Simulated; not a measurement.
# B2PdMg2H4, r2SCAN: a self-consistent calculation at fixed positions

Program: an electronic-structure code (development build), plane waves with its own PAW datasets. The cell is a stack of two films. It was generated, and needn't be a real material.

## Input

Lengths are in Å, energies in eV and positions fractional. Keys for the starting density, mixing and convergence are left out.

```yaml
crystal:
  lattice:
    - [2.940624, -0.024393, 0.010162]
    - [1.437743, 3.870918, -0.000688]
    - [0.025478, -0.010833, 7.460069]
  atoms:
    - { symbol: B, position: [0.75602, 0.171976, 0.21193] }
    - { symbol: B, position: [0.387443, 0.036541, 0.094517] }
    - { symbol: Pd, position: [0.053448, 0.618593, 0.133078] }
    - { symbol: Mg, position: [0.887785, 0.094709, 0.467302] }
    - { symbol: Mg, position: [0.722225, 0.419156, 0.810251] }
    - { symbol: H, position: [0.169983, 0.543197, 0.600227] }
    - { symbol: H, position: [0.98592, 0.874823, 0.90703] }
    - { symbol: H, position: [0.610896, 0.660856, 0.370869] }
    - { symbol: H, position: [0.448802, 0.988518, 0.700385] }
kpoints:
  mp_grid: { grid: [6, 5, 3], shift: [0.0, 0.0, 0.5] }
magnetization:
  spin_polarized: false
scf:
  occupations: { method: fermi_dirac, width: 0.0845 }
  lower_state_search: "off"
hamiltonian:
  pseudopotentials: { kind: paw }
  xc: r2scan
basis:
  ecutwfc: 500
```

## Result

- Free energy: -11210.1218 eV per cell, -1245.5691 eV per atom (its zero depends on the PAW datasets)
- Energy extrapolated to zero smearing: -11210.0910 eV per cell
- Valence electrons: 48
- k-points at the start of the run: 46
- Spin: not polarised

Electrons near each atom are the smooth valence density's integral over a sphere (radii in Å: B 1.15, Pd 1.40, Mg 1.40, H 0.66). The spheres may overlap, only waves up to 11 Å⁻¹ are summed, and the values aren't ionic charges.

| Atom | Electrons |
|---|---|
| B 1 | 3.15 |
| B 2 | 2.99 |
| Pd 3 | 17.66 |
| Mg 4 | 9.13 |
| Mg 5 | 8.82 |
| H 6 | 0.62 |
| H 7 | 0.57 |
| H 8 | 0.56 |
| H 9 | 0.61 |

Long-wave Fourier components of the smooth valence density, as its integral over the cell times exp(-iG·r), in electrons:

| h k l | d, Å | Re | Im |
|---|---|---|---|
| 0 0 1 | 7.460 | 7.39 | -8.46 |
| 0 1 0 | 3.883 | -7.55 | 0.53 |
| 0 0 2 | 3.730 | -1.03 | -7.21 |
| 0 1 -1 | 3.448 | -19.4 | 8.90 |
| 0 1 1 | 3.440 | -5.01 | 6.50 |
| 1 0 0 | 2.765 | 13.2 | 7.67 |
| 1 1 0 | 2.735 | 5.47 | 5.33 |
| 0 1 -2 | 2.694 | -0.22 | -5.79 |
| 0 1 2 | 2.686 | 18.8 | 4.24 |
| 1 0 1 | 2.599 | -4.83 | -12.6 |
| 1 0 -1 | 2.586 | 7.33 | 4.50 |
| 1 1 1 | 2.572 | 2.99 | 8.66 |
| 1 1 -1 | 2.563 | -18.8 | -1.70 |
| 0 0 3 | 2.487 | -18.7 | -12.1 |

This state isn't known to be the ground state.
